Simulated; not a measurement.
# B4Al2Ca4, r2SCAN: a self-consistent calculation at fixed positions

Program: an electronic-structure code (development build), plane waves with its own PAW datasets. The cell is a known structure type with other elements put in, at an estimated volume. It was generated, and needn't be a real material.

## Input

Lengths are in Å, energies in eV and positions fractional. Keys for the starting density, mixing and convergence are left out.

```yaml
crystal:
  lattice:
    - [0.0, 5.485543, 0.0]
    - [4.764144, -2.742772, 0.0]
    - [1.598958, 0.0, -7.188697]
  atoms:
    - { symbol: B, position: [0.25821, 0.2537, 0.99652] }
    - { symbol: B, position: [0.00451, 0.7463, 0.50348] }
    - { symbol: B, position: [0.74179, 0.7463, 0.00348] }
    - { symbol: B, position: [0.99549, 0.2537, 0.49652] }
    - { symbol: Al, position: [0.11899, 0.0, 0.75] }
    - { symbol: Al, position: [0.88101, 0.0, 0.25] }
    - { symbol: Ca, position: [0.48, 0.6998, 0.64933] }
    - { symbol: Ca, position: [0.7802, 0.3002, 0.85067] }
    - { symbol: Ca, position: [0.52, 0.3002, 0.35067] }
    - { symbol: Ca, position: [0.2198, 0.6998, 0.14933] }
kpoints:
  mp_grid: { grid: [4, 4, 3], shift: [0.0, 0.0, 0.5] }
magnetization:
  spin_polarized: false
scf:
  occupations: { method: fermi_dirac, width: 0.0162 }
  lower_state_search: "off"
hamiltonian:
  pseudopotentials: { kind: paw }
  xc: r2scan
basis:
  ecutwfc: 500
```

## Result

- Free energy: -8991.4696 eV per cell, -899.1470 eV per atom (its zero depends on the PAW datasets)
- Energy extrapolated to zero smearing: -8991.4678 eV per cell
- Valence electrons: 58
- k-points at the start of the run: 17
- Spin: not polarised

Electrons near each atom are the smooth valence density's integral over a sphere (radii in Å: B 1.15, Al 1.40, Ca 1.40). The spheres may overlap, only waves up to 11 Å⁻¹ are summed, and the values aren't ionic charges.

| Atom | Electrons |
|---|---|
| B 1 | 2.37 |
| B 2 | 2.37 |
| B 3 | 2.37 |
| B 4 | 2.37 |
| Al 5 | 2.11 |
| Al 6 | 2.11 |
| Ca 7 | 8.47 |
| Ca 8 | 8.47 |
| Ca 9 | 8.47 |
| Ca 10 | 8.47 |

Long-wave Fourier components of the smooth valence density, as its integral over the cell times exp(-iG·r), in electrons:

| h k l | d, Å | Re | Im |
|---|---|---|---|
| 1 0 0 | 4.725 | -5.47 | 0.00 |
| 1 -1 0 | 4.725 | -5.47 | 0.00 |
| 0 1 0 | 4.651 | -6.42 | 0.00 |
| 1 0 1 | 4.165 | -2.51 | 0.00 |
| 1 -1 -1 | 4.165 | 2.51 | 0.00 |
| 1 0 -1 | 3.763 | 13.0 | 0.00 |
| 1 -1 1 | 3.763 | -13.0 | 0.00 |
| 0 0 2 | 3.594 | -2.47 | 0.00 |
| 0 1 2 | 3.200 | 22.5 | 0.00 |
| 1 0 2 | 3.026 | -7.28 | 0.00 |
| 1 -1 -2 | 3.026 | -7.28 | 0.00 |
| 2 -1 0 | 2.743 | -1.62 | 0.00 |
| 1 -1 2 | 2.720 | 14.8 | 0.00 |
| 1 0 -2 | 2.720 | 14.8 | 0.00 |

This state isn't known to be the ground state.
